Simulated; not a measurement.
# Dy2Sb4Ag2, LDA: a self-consistent calculation at fixed positions

Program: an electronic-structure code (development build), plane waves with its own PAW datasets. The cell is strained, with displaced atoms. It was generated, and needn't be a real material.

## Input

Lengths are in Å, energies in eV and positions fractional. Keys for the starting density, mixing and convergence are left out.

```yaml
crystal:
  lattice:
    - [4.322463, -0.014337, 0.017058]
    - [-0.014337, 4.281602, 0.013475]
    - [0.041808, 0.033026, 10.591436]
  atoms:
    - { symbol: Dy, position: [0.308245, 0.263584, 0.26976] }
    - { symbol: Dy, position: [0.76814, 0.771689, 0.709325] }
    - { symbol: Sb, position: [0.230687, 0.189833, 0.820162] }
    - { symbol: Sb, position: [0.746397, 0.760799, 0.180895] }
    - { symbol: Ag, position: [0.693003, 0.334302, 0.017421] }
    - { symbol: Ag, position: [0.236119, 0.727591, 0.026166] }
    - { symbol: Sb, position: [0.78816, 0.232149, 0.49921] }
    - { symbol: Sb, position: [0.259482, 0.776214, 0.492096] }
kpoints:
  mp_grid: { grid: [4, 4, 2], shift: [0.5, 0.0, 0.0] }
magnetization:
  spin_polarized: false
scf:
  occupations: { method: fermi_dirac }
  lower_state_search: "off"
hamiltonian:
  pseudopotentials: { kind: paw }
  xc: lda
basis:
  ecutwfc: 420
```

## Result

- Free energy: -61038.4164 eV per cell, -7629.8021 eV per atom (its zero depends on the PAW datasets)
- Energy extrapolated to zero smearing: -61037.6528 eV per cell
- Valence electrons: 138
- k-points at the start of the run: 16
- Spin: not polarised

Electrons near each atom are the smooth valence density's integral over a sphere (radii in Å: Dy 1.40, Sb 1.40, Ag 1.40). The spheres may overlap, only waves up to 11 Å⁻¹ are summed, and the values aren't ionic charges.

| Atom | Electrons |
|---|---|
| Dy 1 | 17.95 |
| Dy 2 | 17.95 |
| Sb 3 | 13.13 |
| Sb 4 | 13.33 |
| Ag 5 | 18.18 |
| Ag 6 | 18.17 |
| Sb 7 | 13.22 |
| Sb 8 | 13.21 |

Long-wave Fourier components of the smooth valence density, as its integral over the cell times exp(-iG·r), in electrons:

| h k l | d, Å | Re | Im |
|---|---|---|---|
| 0 0 1 | 10.591 | 12.7 | -6.28 |
| 0 0 2 | 5.295 | 9.48 | -11.5 |
| 1 0 0 | 4.322 | -4.75 | -0.22 |
| 0 1 0 | 4.282 | -1.06 | 2.55 |
| 1 0 1 | 4.013 | -15.2 | 6.26 |
| 1 0 -1 | 3.991 | 4.90 | -11.4 |
| 0 1 1 | 3.978 | -19.6 | 7.50 |
| 0 1 -1 | 3.961 | -2.16 | -7.09 |
| 0 0 3 | 3.530 | 1.19 | -9.60 |
| 1 0 2 | 3.362 | 24.9 | -0.47 |
| 0 1 2 | 3.340 | 16.1 | 5.39 |
| 1 0 -2 | 3.336 | -22.8 | 0.04 |
| 0 1 -2 | 3.319 | -34.1 | -1.27 |
| 1 -1 0 | 3.052 | 4.48 | -11.8 |

This state isn't known to be the ground state.
